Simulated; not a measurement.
# Ni4As4S4, PBE: a self-consistent calculation at fixed positions

Program: an electronic-structure code (development build), plane waves with its own PAW datasets. The cell matches entry 9012258 of the Crystallography Open Database, at 1.046 times its volume per atom.

## Input

Lengths are in Å, energies in eV and positions fractional. Keys for the starting density, mixing and convergence are left out.

```yaml
crystal:
  lattice:
    - [5.774212, 0.0, 0.0]
    - [0.0, 5.774212, 0.0]
    - [0.0, 0.0, 5.774212]
  atoms:
    - { symbol: Ni, position: [0.9944, 0.9944, 0.9944] }
    - { symbol: Ni, position: [0.5056, 0.0056, 0.4944] }
    - { symbol: Ni, position: [0.4944, 0.5056, 0.0056] }
    - { symbol: Ni, position: [0.0056, 0.4944, 0.5056] }
    - { symbol: As, position: [0.6182, 0.6182, 0.6182] }
    - { symbol: As, position: [0.8818, 0.3818, 0.1182] }
    - { symbol: As, position: [0.1182, 0.8818, 0.3818] }
    - { symbol: As, position: [0.3818, 0.1182, 0.8818] }
    - { symbol: S, position: [0.3849, 0.3849, 0.3849] }
    - { symbol: S, position: [0.1151, 0.6151, 0.8849] }
    - { symbol: S, position: [0.8849, 0.1151, 0.6151] }
    - { symbol: S, position: [0.6151, 0.8849, 0.1151] }
kpoints:
  mp_grid: { grid: [3, 3, 3], shift: [0.0, 0.0, 0.0] }
magnetization:
  spin_polarized: false
scf:
  occupations: { method: fermi_dirac }
  lower_state_search: "off"
hamiltonian:
  pseudopotentials: { kind: paw }
  xc: pbe
basis:
  ecutwfc: 420
```

## Result

- Free energy: -46395.6305 eV per cell, -3866.3025 eV per atom (its zero depends on the PAW datasets)
- Energy extrapolated to zero smearing: -46395.5033 eV per cell
- Valence electrons: 156
- k-points at the start of the run: 4
- Spin: not polarised

Electrons near each atom are the smooth valence density's integral over a sphere (radii in Å: Ni 1.38, As 1.40, S 1.32). The spheres may overlap, only waves up to 11 Å⁻¹ are summed, and the values aren't ionic charges.

| Atom | Electrons |
|---|---|
| Ni 1 | 17.81 |
| Ni 2 | 17.81 |
| Ni 3 | 17.81 |
| Ni 4 | 17.81 |
| As 5 | 14.05 |
| As 6 | 14.05 |
| As 7 | 14.05 |
| As 8 | 14.05 |
| S 9 | 5.38 |
| S 10 | 5.38 |
| S 11 | 5.38 |
| S 12 | 5.38 |

Long-wave Fourier components of the smooth valence density, as its integral over the cell times exp(-iG·r), in electrons:

| h k l | d, Å | Re | Im |
|---|---|---|---|
| 0 1 1 | 4.083 | 0.00 | -13.8 |
| 0 1 -1 | 4.083 | 0.00 | -13.8 |
| 1 0 1 | 4.083 | 0.00 | -13.8 |
| 1 0 -1 | 4.083 | 0.00 | 13.8 |
| 1 1 0 | 4.083 | 0.00 | -13.8 |
| 1 -1 0 | 4.083 | 0.00 | -13.8 |
| 1 1 1 | 3.334 | 34.8 | -9.66 |
| 1 1 -1 | 3.334 | 34.8 | 9.66 |
| 1 -1 1 | 3.334 | 34.8 | 9.66 |
| 1 -1 -1 | 3.334 | 34.8 | -9.66 |
| 0 0 2 | 2.887 | 57.8 | 0.00 |
| 0 2 0 | 2.887 | 57.8 | 0.00 |
| 2 0 0 | 2.887 | 57.8 | 0.00 |
| 0 1 2 | 2.582 | 0.00 | 24.0 |

This state isn't known to be the ground state.
